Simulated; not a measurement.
# Ru3LuSi2, r2SCAN: a self-consistent calculation at fixed positions

Program: an electronic-structure code (development build), plane waves with its own PAW datasets. The cell is a known structure type with other elements put in, at an estimated volume. It was generated, and needn't be a real material.

## Input

Lengths are in Å, energies in eV and positions fractional. Keys for the starting density, mixing and convergence are left out.

```yaml
crystal:
  lattice:
    - [2.95527264, 5.1186806, 0.0]
    - [-2.95527264, 5.1186806, 0.0]
    - [0.0, 0.0, 3.27747832]
  atoms:
    - { symbol: Ru, position: [0.5, 0.5, 0.5] }
    - { symbol: Ru, position: [0.5, 0.0, 0.5] }
    - { symbol: Ru, position: [0.0, 0.5, 0.5] }
    - { symbol: Lu, position: [0.0, 0.0, 0.0] }
    - { symbol: Si, position: [0.3333, 0.3334, 0.0] }
    - { symbol: Si, position: [0.6666, 0.6667, 0.0] }
kpoints:
  mp_grid: { grid: [4, 4, 6], shift: [0.0, 0.0, 0.0] }
magnetization:
  spin_polarized: false
scf:
  occupations: { method: fermi_dirac }
  lower_state_search: "off"
hamiltonian:
  pseudopotentials: { kind: paw }
  xc: r2scan
basis:
  ecutwfc: 500
```

## Result

- Free energy: -33697.5376 eV per cell, -5616.2563 eV per atom (its zero depends on the PAW datasets)
- Energy extrapolated to zero smearing: -33697.4940 eV per cell
- Valence electrons: 81
- k-points at the start of the run: 28
- Spin: not polarised

Electrons near each atom are the smooth valence density's integral over a sphere (radii in Å: Ru 1.40, Lu 1.40, Si 1.40). The spheres may overlap, only waves up to 11 Å⁻¹ are summed, and the values aren't ionic charges.

| Atom | Electrons |
|---|---|
| Ru 1 | 15.43 |
| Ru 2 | 15.43 |
| Ru 3 | 15.43 |
| Lu 4 | 22.65 |
| Si 5 | 4.21 |
| Si 6 | 4.21 |

Long-wave Fourier components of the smooth valence density, as the integral over the cell of the density times exp(-iG·r), in electrons:

| h k l | d, Å | Re | Im |
|---|---|---|---|
| 0 1 0 | 5.119 | 5.47 | 0.00 |
| 1 0 0 | 5.119 | 5.47 | 0.00 |
| 1 1 0 | 5.119 | 5.47 | 0.00 |
| 0 0 1 | 3.277 | -10.8 | 0.00 |
| 1 -1 0 | 2.955 | 9.29 | 0.00 |
| 1 2 0 | 2.955 | 9.29 | 0.00 |
| 2 1 0 | 2.955 | 9.29 | 0.00 |
| 0 1 1 | 2.760 | 24.4 | 0.00 |
| 0 1 -1 | 2.760 | 24.4 | 0.00 |
| 1 0 1 | 2.760 | 24.4 | 0.00 |
| 1 0 -1 | 2.760 | 24.4 | 0.00 |
| 1 1 1 | 2.760 | 24.4 | 0.00 |
| 1 1 -1 | 2.760 | 24.4 | 0.00 |
| 0 2 0 | 2.559 | 39.3 | 0.00 |

This state isn't known to be the ground state.
